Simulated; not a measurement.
# Cd2Ge2Ho2, PBE: a self-consistent calculation at fixed positions

Program: an electronic-structure code (development build), plane waves with its own PAW datasets. The cell is a known structure type with other elements put in, at an estimated volume. It was generated, and needn't be a real material.

## Input

Lengths are in Å, energies in eV and positions fractional. Keys for the starting density, mixing and convergence are left out.

```yaml
crystal:
  lattice:
    - [0.0, 6.10634412, 6.10634412]
    - [3.05317206, 0.0, 3.05317206]
    - [3.05317206, 3.05317206, 0.0]
  atoms:
    - { symbol: Cd, position: [0.25, 0.5, 0.5], spin: 0.0 }
    - { symbol: Cd, position: [0.75, 0.5, 0.5], spin: 0.0 }
    - { symbol: Ge, position: [0.0, 0.0, 0.0], spin: 0.0 }
    - { symbol: Ge, position: [0.5, 0.0, 0.0], spin: 0.0 }
    - { symbol: Ho, position: [0.125, 0.25, 0.25], spin: 4.0 }
    - { symbol: Ho, position: [0.625, 0.25, 0.25], spin: -4.0 }
kpoints:
  mp_grid: { grid: [3, 5, 5], shift: [0.5, 0.0, 0.0] }
magnetization:
  spin_polarized: true
scf:
  occupations: { method: fermi_dirac }
hamiltonian:
  pseudopotentials: { kind: paw }
  xc: pbe
basis:
  ecutwfc: 420
```

## Result

- Free energy: -47733.8484 eV per cell, -7955.6414 eV per atom (its zero depends on the PAW datasets)
- Energy extrapolated to zero smearing: -47733.7469 eV per cell
- Valence electrons: 110
- k-points at the start of the run: 38 (the crystal's symmetry wasn't imposed)
- Spin: collinear
- Total spin moment of the cell: about 0.0 μB

Electrons near each atom are the smooth valence density's integral over a sphere (radii in Å: Cd 1.40, Ge 1.40, Ho 1.40). The spheres may overlap, only waves up to 11 Å⁻¹ are summed, and the values aren't ionic charges. The spin moments are the program's own, from other spheres that don't overlap.

| Atom | Electrons | Spin moment, μB |
|---|---|---|
| Cd 1 | 19.14 | 0.00 |
| Cd 2 | 19.14 | 0.00 |
| Ge 3 | 13.22 | -0.01 |
| Ge 4 | 13.22 | 0.01 |
| Ho 5 | 19.50 | 3.63 |
| Ho 6 | 19.50 | -3.63 |

Long-wave Fourier components of the smooth valence density, as the integral over the cell of the density times exp(-iG·r), in electrons:

| h k l | d, Å | Re | Im |
|---|---|---|---|
| 0 0 1 | 3.526 | -8.44 | -29.8 |
| 0 1 0 | 3.526 | -8.44 | -29.9 |
| 2 0 0 | 3.526 | -8.44 | -29.9 |
| 2 1 1 | 3.526 | -8.44 | 29.9 |
| 0 1 1 | 3.053 | 19.4 | 0.00 |
| 2 0 1 | 3.053 | 19.4 | 0.00 |
| 2 1 0 | 3.053 | 19.4 | 0.00 |
| 0 1 -1 | 2.159 | 55.9 | 0.00 |
| 2 0 -1 | 2.159 | 55.9 | 0.00 |
| 2 1 2 | 2.159 | 55.9 | 0.00 |
| 2 2 1 | 2.159 | 55.9 | 0.00 |
| 2 -1 0 | 2.159 | 55.9 | 0.00 |
| 4 1 1 | 2.159 | 55.9 | 0.00 |
| 0 1 2 | 1.841 | -2.96 | 16.6 |

This state isn't known to be the ground state. An open f shell has many self-consistent states, and a run often ends in a higher one.
